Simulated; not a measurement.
# Zr2Fe4, HSE06: a self-consistent calculation at fixed positions

Program: an electronic-structure code (development build), plane waves with its own PAW datasets. The cell matches entry 1523305 of the Crystallography Open Database, at 1.002 times its volume per atom.

## Input

Lengths are in Å, energies in eV and positions fractional. Keys for the starting density, mixing and convergence are left out.

```yaml
crystal:
  lattice:
    - [0.0, 3.545874, 3.545874]
    - [3.545874, 0.0, 3.545874]
    - [3.545874, 3.545874, 0.0]
  atoms:
    - { symbol: Zr, position: [0.0, 0.0, 0.0] }
    - { symbol: Zr, position: [0.25, 0.25, 0.25] }
    - { symbol: Fe, position: [0.625, 0.625, 0.625], spin: 4.0 }
    - { symbol: Fe, position: [0.125, 0.625, 0.625], spin: 4.0 }
    - { symbol: Fe, position: [0.625, 0.625, 0.125], spin: 4.0 }
    - { symbol: Fe, position: [0.625, 0.125, 0.625], spin: 4.0 }
kpoints:
  mp_grid: { grid: [5, 5, 5], shift: [0, 0, 0] }
magnetization:
  spin_polarized: true
scf:
  occupations: { method: gaussian, width: 0.1824 }
hamiltonian:
  pseudopotentials: { kind: paw }
  xc: hse06
basis:
  ecutwfc: 420
```

## Result

- Free energy: -26288.9614 eV per cell, -4381.4936 eV per atom (its zero depends on the PAW datasets)
- Energy extrapolated to zero smearing: -26288.9360 eV per cell
- Valence electrons: 88
- k-points at the start of the run: 10
- Spin: collinear
- Total spin moment of the cell: about 8.0 μB

Electrons near each atom are the smooth valence density's integral over a sphere (radii in Å: Zr 1.40, Fe 1.40). The spheres may overlap, only waves up to 11 Å⁻¹ are summed, and the values aren't ionic charges. The spin moments are the program's own, from other spheres that don't overlap.

| Atom | Electrons | Spin moment, μB |
|---|---|---|
| Zr 1 | 10.06 | -0.88 |
| Zr 2 | 10.06 | -0.88 |
| Fe 3 | 15.87 | 2.93 |
| Fe 4 | 15.87 | 2.93 |
| Fe 5 | 15.87 | 2.93 |
| Fe 6 | 15.87 | 2.93 |

Long-wave Fourier components of the smooth valence density, as its integral over the cell times exp(-iG·r), in electrons:

| h k l | d, Å | Re | Im |
|---|---|---|---|
| 0 0 1 | 4.094 | -10.7 | 10.7 |
| 0 1 0 | 4.094 | -10.7 | 10.7 |
| 1 0 0 | 4.094 | -10.7 | 10.7 |
| 1 1 1 | 4.094 | -10.7 | -10.7 |
| 0 1 -1 | 2.507 | 9.33 | 0.00 |
| 1 0 -1 | 2.507 | 9.33 | 0.00 |
| 1 1 2 | 2.507 | 9.33 | 0.00 |
| 1 2 1 | 2.507 | 9.33 | 0.00 |
| 1 -1 0 | 2.507 | 9.33 | 0.00 |
| 2 1 1 | 2.507 | 9.33 | 0.00 |
| 0 1 2 | 2.138 | 16.1 | 16.1 |
| 0 2 1 | 2.138 | 16.1 | 16.1 |
| 1 0 2 | 2.138 | 16.1 | 16.1 |
| 1 1 -1 | 2.138 | 16.1 | -16.1 |

This state isn't known to be the ground state.
